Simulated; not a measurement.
# Mg2Ge2Ba, r2SCAN: a self-consistent calculation at fixed positions

Program: an electronic-structure code (development build), plane waves with its own PAW datasets. The cell is strained, with displaced atoms. It was generated, and needn't be a real material.

## Input

Lengths are in Å, energies in eV and positions fractional. Keys for the starting density, mixing and convergence are left out.

```yaml
crystal:
  lattice:
    - [0.010815, 4.559259, 0.095048]
    - [4.739773, 0.010815, 0.030385]
    - [2.338435, 2.169738, -5.784667]
  atoms:
    - { symbol: Mg, position: [0.770625, 0.275055, 0.497733] }
    - { symbol: Mg, position: [0.245278, 0.745853, 0.498422] }
    - { symbol: Ge, position: [0.38262, 0.41604, 0.209214] }
    - { symbol: Ge, position: [0.587224, 0.580494, 0.773444] }
    - { symbol: Ba, position: [0.98684, 0.001928, 0.983339] }
kpoints:
  mp_grid: { grid: [4, 4, 3], shift: [0.0, 0.0, 0.0] }
magnetization:
  spin_polarized: false
scf:
  occupations: { method: fermi_dirac, width: 0.149 }
  lower_state_search: "off"
hamiltonian:
  pseudopotentials: { kind: paw }
  xc: r2scan
basis:
  ecutwfc: 500
```

## Result

- Free energy: -18425.5954 eV per cell, -3685.1191 eV per atom (its zero depends on the PAW datasets)
- Energy extrapolated to zero smearing: -18425.5320 eV per cell
- Valence electrons: 58
- k-points at the start of the run: 26
- Spin: not polarised

Electrons near each atom are the smooth valence density's integral over a sphere (radii in Å: Mg 1.40, Ge 1.40, Ba 1.40). The spheres may overlap, only waves up to 11 Å⁻¹ are summed, and the values aren't ionic charges.

| Atom | Electrons |
|---|---|
| Mg 1 | 8.92 |
| Mg 2 | 8.92 |
| Ge 3 | 12.95 |
| Ge 4 | 13.00 |
| Ba 5 | 7.37 |

Long-wave Fourier components of the smooth valence density, as the integral over the cell of the density times exp(-iG·r), in electrons:

| h k l | d, Å | Re | Im |
|---|---|---|---|
| 0 0 1 | 5.843 | -5.52 | 0.81 |
| 0 1 0 | 4.411 | -16.0 | -0.19 |
| 0 1 1 | 4.373 | -8.09 | -0.55 |
| 1 0 0 | 4.305 | -11.5 | -1.35 |
| 1 0 1 | 4.188 | -12.8 | -1.48 |
| 1 1 1 | 3.292 | 9.14 | 5.38 |
| 1 -1 0 | 3.278 | 9.30 | 1.83 |
| 0 1 -1 | 3.028 | 10.9 | -0.76 |
| 1 0 -1 | 3.022 | 10.8 | 0.36 |
| 0 1 2 | 2.991 | 13.9 | 2.14 |
| 0 0 2 | 2.922 | -0.55 | -0.93 |
| 1 1 0 | 2.916 | 24.5 | -0.58 |
| 1 0 2 | 2.903 | 13.6 | 2.85 |
| 1 -1 -1 | 2.884 | 18.4 | 0.05 |

This state isn't known to be the ground state.
